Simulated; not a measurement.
# Hf2Co4Sn2, PBEsol with spin-orbit coupling: a self-consistent calculation at fixed positions

Program: an electronic-structure code (development build), plane waves with its own PAW datasets. The cell is strained, with displaced atoms. It was generated, and needn't be a real material.

## Input

Lengths are in Å, energies in eV and positions fractional. Keys for the starting density, mixing and convergence are left out.

```yaml
crystal:
  lattice:
    - [-2.697647, 6.046744, 2.932016]
    - [3.022812, 0.081649, 3.093881]
    - [3.086976, 3.209294, 0.017485]
  atoms:
    - { symbol: Hf, position: [0.994792, 0.009354, 0.014224] }
    - { symbol: Hf, position: [0.489386, 0.506854, 0.001006] }
    - { symbol: Co, position: [0.118354, 0.383856, 0.244235], spin: 3, spin_axis: [-0.68709, -0.67445, 0.27022] }
    - { symbol: Co, position: [0.6207, 0.901892, 0.246178], spin: 3, spin_axis: [-0.68709, -0.67445, 0.27022] }
    - { symbol: Co, position: [0.375308, 0.081266, 0.774036], spin: 3, spin_axis: [-0.68709, -0.67445, 0.27022] }
    - { symbol: Co, position: [0.877764, 0.619917, 0.759118], spin: 3, spin_axis: [-0.68709, -0.67445, 0.27022] }
    - { symbol: Sn, position: [0.255338, 0.744527, 0.499137] }
    - { symbol: Sn, position: [0.747804, 0.230434, 0.500574] }
kpoints:
  mp_grid: { grid: [3, 5, 5], shift: [0.0, 0.5, 0.5] }
magnetization:
  noncollinear: true
  spin_orbit: true
scf:
  occupations: { method: fermi_dirac, width: 0.0525 }
hamiltonian:
  pseudopotentials: { kind: paw_fr }
  xc: pbesol
basis:
  ecutwfc: 420
```

## Result

- Free energy: -63511.6804 eV per cell, -7938.9601 eV per atom (its zero depends on the PAW datasets)
- Energy extrapolated to zero smearing: -63511.6485 eV per cell
- Valence electrons: 148
- k-points at the start of the run: 75
- Spin: spinor wavefunctions
- Total spin moment of the cell: about (-0.7, -2.1, 0.8) μB

Electrons near each atom are the smooth valence density's integral over a sphere (radii in Å: Hf 1.40, Co 1.39, Sn 1.40). The spheres may overlap, only waves up to 11 Å⁻¹ are summed, and the values aren't ionic charges. The spin moments are the program's own, under a smooth weight round each atom that overlaps its neighbours', so an atom can show some of a neighbour's spin and they needn't add up to the total.

| Atom | Electrons | Spin moment (x, y, z), μB |
|---|---|---|
| Hf 1 | 24.39 | 0.01, 0.03, -0.01 |
| Hf 2 | 24.41 | 0.01, 0.02, -0.01 |
| Co 3 | 17.10 | -0.17, -0.53, 0.20 |
| Co 4 | 17.14 | -0.16, -0.52, 0.20 |
| Co 5 | 17.18 | -0.14, -0.46, 0.17 |
| Co 6 | 17.07 | -0.18, -0.59, 0.23 |
| Sn 7 | 12.76 | 0.00, -0.01, 0.00 |
| Sn 8 | 12.77 | 0.00, -0.01, 0.00 |

Long-wave Fourier components of the smooth valence density, as the integral over the cell of the density times exp(-iG·r), in electrons:

| h k l | d, Å | Re | Im |
|---|---|---|---|
| 1 0 0 | 6.712 | -0.21 | -0.80 |
| 1 0 1 | 3.799 | -0.20 | -3.28 |
| 0 1 1 | 3.700 | -3.83 | -1.73 |
| 0 1 0 | 3.698 | 3.82 | 1.25 |
| 1 1 1 | 3.607 | 22.4 | -3.21 |
| 0 0 1 | 3.576 | 23.6 | -2.04 |
| 1 -1 0 | 3.478 | 11.2 | 5.68 |
| 2 0 0 | 3.356 | 21.6 | 4.13 |
| 2 0 1 | 3.089 | 1.06 | 2.15 |
| 1 1 0 | 3.043 | 1.21 | -0.56 |
| 1 -1 -1 | 2.966 | 0.23 | 2.24 |
| 2 1 1 | 2.828 | -1.52 | -2.96 |
| 1 0 -1 | 2.758 | -0.53 | -0.20 |
| 2 -1 0 | 2.706 | 3.09 | 0.05 |

This state isn't known to be the ground state.
